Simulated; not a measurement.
# Ru4Tb2Ge4, PBE +U: a self-consistent calculation at fixed positions

Program: an electronic-structure code (development build), plane waves with its own PAW datasets. The cell matches entry 1538031 of the Crystallography Open Database, at 0.983 times its volume per atom.

## Input

Lengths are in Å, energies in eV and positions fractional. Keys for the starting density, mixing and convergence are left out.

```yaml
crystal:
  lattice:
    - [0.0, 0.0, 9.82375303]
    - [4.19739463, 0.0, 0.0]
    - [0.0, 4.19739463, 0.0]
  atoms:
    - { symbol: Ru, position: [0.25, 0.0, 0.5] }
    - { symbol: Ru, position: [0.75, 0.5, 0.0] }
    - { symbol: Ru, position: [0.25, 0.5, 0.0] }
    - { symbol: Ru, position: [0.75, 0.0, 0.5] }
    - { symbol: Tb, position: [0.0, 0.0, 0.0] }
    - { symbol: Tb, position: [0.5, 0.5, 0.5] }
    - { symbol: Ge, position: [0.369, 0.0, 0.0] }
    - { symbol: Ge, position: [0.869, 0.5, 0.5] }
    - { symbol: Ge, position: [0.131, 0.5, 0.5] }
    - { symbol: Ge, position: [0.631, 0.0, 0.0] }
kpoints:
  mp_grid: { grid: [2, 4, 4], shift: [0.0, 0.5, 0.5] }
magnetization:
  spin_polarized: true
scf:
  occupations: { method: fermi_dirac }
hamiltonian:
  pseudopotentials: { kind: paw }
  xc: pbe
  hubbard:
    projectors: all-electron-ortho-atomic
    sites: [{ species: Tb, l: f, u_eff: 2.37 }]
basis:
  ecutwfc: 420
```

## Result

- Free energy: -60587.7539 eV per cell, -6058.7754 eV per atom (its zero depends on the PAW datasets)
- Energy extrapolated to zero smearing: -60587.6584 eV per cell
- Valence electrons: 158
- k-points at the start of the run: 16 (the crystal's symmetry wasn't imposed)
- Spin: collinear
- Total spin moment of the cell: about 12.3 μB

Electrons near each atom are the smooth valence density's integral over a sphere (radii in Å: Ru 1.40, Tb 1.40, Ge 1.40). The spheres may overlap, only waves up to 11 Å⁻¹ are summed, and the values aren't ionic charges. The spin moments are the program's own, from other spheres that don't overlap.

| Atom | Electrons | Spin moment, μB |
|---|---|---|
| Ru 1 | 15.49 | 0.01 |
| Ru 2 | 15.49 | -0.01 |
| Ru 3 | 15.49 | -0.01 |
| Ru 4 | 15.49 | 0.01 |
| Tb 5 | 16.66 | 6.03 |
| Tb 6 | 16.66 | 6.03 |
| Ge 7 | 13.62 | 0.00 |
| Ge 8 | 13.62 | 0.00 |
| Ge 9 | 13.62 | 0.00 |
| Ge 10 | 13.62 | 0.00 |

Long-wave Fourier components of the smooth valence density, as its integral over the cell times exp(-iG·r), in electrons:

| h k l | d, Å | Re | Im |
|---|---|---|---|
| 2 0 0 | 4.912 | -25.9 | 0.00 |
| 1 0 1 | 3.860 | -2.66 | 0.00 |
| 1 0 -1 | 3.860 | -2.66 | 0.00 |
| 1 1 0 | 3.860 | -2.66 | 0.00 |
| 1 -1 0 | 3.860 | -2.66 | 0.00 |
| 0 1 1 | 2.968 | 22.8 | 0.00 |
| 0 1 -1 | 2.968 | 22.8 | 0.00 |
| 3 0 1 | 2.582 | 47.8 | 0.00 |
| 3 0 -1 | 2.582 | 47.8 | 0.00 |
| 3 1 0 | 2.582 | 47.8 | 0.00 |
| 3 -1 0 | 2.582 | 47.8 | 0.00 |
| 2 1 1 | 2.540 | 49.7 | 0.00 |
| 2 1 -1 | 2.540 | 49.7 | 0.00 |
| 2 -1 1 | 2.540 | 49.7 | 0.00 |

This state isn't known to be the ground state. An open f shell has many self-consistent states, and a run often ends in a higher one.
